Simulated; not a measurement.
# Pd12B4, a composed functional: a self-consistent calculation at fixed positions

Program: an electronic-structure code (development build), plane waves with its own PAW datasets. The cell matches entry 1511295 of the Crystallography Open Database, at 1.036 times its volume per atom.

## Input

Lengths are in Å, energies in eV and positions fractional. Keys for the starting density, mixing and convergence are left out.

```yaml
crystal:
  lattice:
    - [5.52543339, 0.0, 0.0]
    - [0.0, 7.64991506, 0.0]
    - [0.0, 0.0, 4.89954412]
  atoms:
    - { symbol: Pd, position: [0.0384, 0.25, 0.8456] }
    - { symbol: Pd, position: [0.4616, 0.75, 0.3456] }
    - { symbol: Pd, position: [0.5384, 0.25, 0.6544] }
    - { symbol: Pd, position: [0.9616, 0.75, 0.1544] }
    - { symbol: B, position: [0.884, 0.25, 0.433] }
    - { symbol: B, position: [0.616, 0.75, 0.933] }
    - { symbol: B, position: [0.384, 0.25, 0.067] }
    - { symbol: B, position: [0.116, 0.75, 0.567] }
    - { symbol: Pd, position: [0.18, 0.0695, 0.3284] }
    - { symbol: Pd, position: [0.32, 0.9305, 0.8284] }
    - { symbol: Pd, position: [0.68, 0.4305, 0.1716] }
    - { symbol: Pd, position: [0.82, 0.5695, 0.6716] }
    - { symbol: Pd, position: [0.82, 0.9305, 0.6716] }
    - { symbol: Pd, position: [0.68, 0.0695, 0.1716] }
    - { symbol: Pd, position: [0.32, 0.5695, 0.8284] }
    - { symbol: Pd, position: [0.18, 0.4305, 0.3284] }
kpoints:
  mp_grid: { grid: [3, 3, 4], shift: [0.0, 0.5, 0.0] }
magnetization:
  spin_polarized: false
scf:
  occupations: { method: gaussian, width: 0.0136 }
  lower_state_search: "off"
hamiltonian:
  pseudopotentials: { kind: paw }
  xc:
    exchange: { pbe: { weight: 1.0, kappa: 0.96, mu: 0.1174 } }
    correlation: pbe
basis:
  ecutwfc: 420
```

## Result

- Free energy: -83338.5114 eV per cell, -5208.6570 eV per atom (its zero depends on the PAW datasets)
- Energy extrapolated to zero smearing: -83338.5108 eV per cell
- Valence electrons: 228
- k-points at the start of the run: 12
- Spin: not polarised

Electrons near each atom are the smooth valence density's integral over a sphere (radii in Å: Pd 1.40, B 1.15). The spheres may overlap, only waves up to 11 Å⁻¹ are summed, and the values aren't ionic charges.

| Atom | Electrons |
|---|---|
| Pd 1 | 17.41 |
| Pd 2 | 17.41 |
| Pd 3 | 17.41 |
| Pd 4 | 17.41 |
| B 5 | 2.89 |
| B 6 | 2.89 |
| B 7 | 2.89 |
| B 8 | 2.89 |
| Pd 9 | 17.45 |
| Pd 10 | 17.45 |
| Pd 11 | 17.45 |
| Pd 12 | 17.45 |
| Pd 13 | 17.45 |
| Pd 14 | 17.45 |
| Pd 15 | 17.45 |
| Pd 16 | 17.45 |

Long-wave Fourier components of the smooth valence density, as its integral over the cell times exp(-iG·r), in electrons:

| h k l | d, Å | Re | Im |
|---|---|---|---|
| 0 1 1 | 4.126 | 1.38 | 0.00 |
| 0 1 -1 | 4.126 | -1.38 | 0.00 |
| 0 2 0 | 3.825 | 8.26 | 0.00 |
| 1 0 1 | 3.666 | 3.22 | 0.00 |
| 1 0 -1 | 3.666 | 3.22 | 0.00 |
| 1 1 1 | 3.306 | 7.75 | 0.00 |
| 1 1 -1 | 3.306 | 7.75 | 0.00 |
| 1 -1 1 | 3.306 | -7.75 | 0.00 |
| 1 -1 -1 | 3.306 | -7.75 | 0.00 |
| 2 0 0 | 2.763 | -16.2 | 0.00 |
| 1 2 1 | 2.647 | -30.6 | 0.00 |
| 1 2 -1 | 2.647 | -30.6 | 0.00 |
| 1 -2 1 | 2.647 | -30.6 | 0.00 |
| 1 -2 -1 | 2.647 | -30.6 | 0.00 |

This state isn't known to be the ground state.
